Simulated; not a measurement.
# Pt4Se6Hg2, PBE: a self-consistent calculation at fixed positions

Program: an electronic-structure code (development build), plane waves with its own PAW datasets. The cell is a crystal's, with a point defect. It was generated, and needn't be a real material.

## Input

Lengths are in Å, energies in eV and positions fractional. Keys for the starting density, mixing and convergence are left out.

```yaml
crystal:
  lattice:
    - [7.326091, 0.042249, 0.007902]
    - [0.042249, 7.391061, 0.017617]
    - [0.005695, 0.012697, 5.291419]
  atoms:
    - { symbol: Pt, position: [0.00855, 0.999294, 0.040752] }
    - { symbol: Pt, position: [0.511044, 0.016357, 0.006123] }
    - { symbol: Pt, position: [0.005772, 0.4734, 0.9871] }
    - { symbol: Se, position: [0.48403, 0.470826, 0.006273] }
    - { symbol: Hg, position: [0.323498, 0.649693, 0.413308] }
    - { symbol: Hg, position: [0.677252, 0.333138, 0.673493] }
    - { symbol: Se, position: [0.809677, 0.206489, 0.255024] }
    - { symbol: Se, position: [0.837318, 0.645332, 0.233305] }
    - { symbol: Se, position: [0.298585, 0.154699, 0.226916] }
    - { symbol: Se, position: [0.162112, 0.828003, 0.754296] }
    - { symbol: Se, position: [0.655326, 0.798683, 0.729755] }
    - { symbol: Pt, position: [0.174659, 0.361296, 0.679914] }
kpoints:
  mp_grid: { grid: [3, 3, 4], shift: [0.5, 0.5, 0.5] }
magnetization:
  spin_polarized: false
scf:
  occupations: { method: fermi_dirac }
  lower_state_search: "off"
hamiltonian:
  pseudopotentials: { kind: paw }
  xc: pbe
basis:
  ecutwfc: 420
```

## Result

- Free energy: -110526.4309 eV per cell, -9210.5359 eV per atom (its zero depends on the PAW datasets)
- Energy extrapolated to zero smearing: -110526.2796 eV per cell
- Valence electrons: 208
- k-points at the start of the run: 18
- Spin: not polarised

Electrons near each atom are the smooth valence density's integral over a sphere (radii in Å: Pt 1.40, Se 1.40, Hg 1.40). The spheres may overlap, only waves up to 11 Å⁻¹ are summed, and the values aren't ionic charges.

| Atom | Electrons |
|---|---|
| Pt 1 | 16.99 |
| Pt 2 | 17.04 |
| Pt 3 | 17.33 |
| Se 4 | 14.84 |
| Hg 5 | 18.56 |
| Hg 6 | 18.58 |
| Se 7 | 14.98 |
| Se 8 | 15.07 |
| Se 9 | 15.14 |
| Se 10 | 15.08 |
| Se 11 | 14.84 |
| Pt 12 | 17.03 |

Long-wave Fourier components of the smooth valence density, as the integral over the cell of the density times exp(-iG·r), in electrons:

| h k l | d, Å | Re | Im |
|---|---|---|---|
| 0 1 0 | 7.391 | -13.7 | -8.19 |
| 1 0 0 | 7.326 | 1.12 | -4.45 |
| 0 0 1 | 5.291 | 31.5 | 2.53 |
| 1 1 0 | 5.233 | 4.57 | -1.13 |
| 1 -1 0 | 5.173 | -8.23 | -1.11 |
| 0 1 1 | 4.312 | 7.53 | -15.2 |
| 1 0 1 | 4.294 | 10.5 | 0.37 |
| 0 1 -1 | 4.293 | 24.2 | 0.36 |
| 1 0 -1 | 4.285 | 5.36 | 12.6 |
| 1 1 1 | 3.730 | -20.0 | 2.20 |
| 1 1 -1 | 3.712 | -12.6 | -1.64 |
| 1 -1 -1 | 3.703 | 13.4 | -10.3 |
| 1 -1 1 | 3.696 | 1.07 | -18.5 |
| 0 2 0 | 3.695 | 0.23 | 5.04 |

This state isn't known to be the ground state.
